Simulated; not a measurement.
# GaNi2Hf, PBE: a self-consistent calculation at fixed positions

Program: an electronic-structure code (development build), plane waves with its own PAW datasets. The cell is a known structure type with other elements put in, at an estimated volume, with no exact symmetry. It was generated, and needn't be a real material.

## Input

Lengths are in Å, energies in eV and positions fractional. Keys for the starting density, mixing and convergence are left out.

```yaml
crystal:
  lattice:
    - [0.033191, 2.993351, 3.08368]
    - [2.937226, 0.044429, 3.072443]
    - [2.911106, 2.955994, 0.070548]
  atoms:
    - { symbol: Ga, position: [0.00773, 0.050852, 0.963916] }
    - { symbol: Ni, position: [0.257286, 0.205232, 0.227996], spin: 1.53, spin_axis: [-0.10541, 0.65085, 0.75185] }
    - { symbol: Ni, position: [0.737624, 0.775882, 0.739873], spin: 1.53, spin_axis: [-0.28859, -0.95026, 0.11712] }
    - { symbol: Hf, position: [0.576982, 0.458819, 0.491939] }
kpoints:
  mp_grid: { grid: [5, 5, 5], shift: [0.0, 0.5, 0.0] }
magnetization:
  noncollinear: true
  spin_orbit: false
scf:
  occupations: { method: fermi_dirac }
hamiltonian:
  pseudopotentials: { kind: paw }
  xc: pbe
basis:
  ecutwfc: 420
```

## Result

The moments were held by a constraint that the input above leaves out: spin_locking {"lock_directions": true}.

- Free energy: -31184.9172 eV per cell, -7796.2293 eV per atom (its zero depends on the PAW datasets)
- Energy extrapolated to zero smearing: -31184.8790 eV per cell
- Valence electrons: 75
- k-points at the start of the run: 63
- Spin: spinor wavefunctions, with every site's spin moment under 0.01 μB

Electrons near each atom are the smooth valence density's integral over a sphere (radii in Å: Ga 1.40, Ni 1.38, Hf 1.40). The spheres may overlap, only waves up to 11 Å⁻¹ are summed, and the values aren't ionic charges.

| Atom | Electrons |
|---|---|
| Ga 1 | 12.60 |
| Ni 2 | 18.18 |
| Ni 3 | 18.17 |
| Hf 4 | 24.47 |

Long-wave Fourier components of the smooth valence density, as the integral over the cell of the density times exp(-iG·r), in electrons:

| h k l | d, Å | Re | Im |
|---|---|---|---|
| 1 1 1 | 3.481 | -14.7 | 0.92 |
| 1 0 0 | 3.429 | -8.76 | 8.32 |
| 0 1 0 | 3.414 | -2.60 | -7.52 |
| 0 0 1 | 3.374 | -8.19 | 1.34 |
| 1 1 0 | 3.042 | -1.34 | -9.32 |
| 1 0 1 | 2.952 | -2.40 | -8.84 |
| 0 1 1 | 2.907 | -0.51 | 0.22 |
| 2 1 1 | 2.148 | 39.1 | -5.18 |
| 1 2 1 | 2.123 | 38.8 | 2.56 |
| 0 1 -1 | 2.090 | 39.8 | -1.98 |
| 1 0 -1 | 2.081 | 39.2 | -10.2 |
| 1 1 2 | 2.073 | 39.7 | 4.79 |
| 1 -1 0 | 2.069 | 36.7 | -7.46 |
| 2 2 1 | 1.846 | 2.14 | 2.81 |
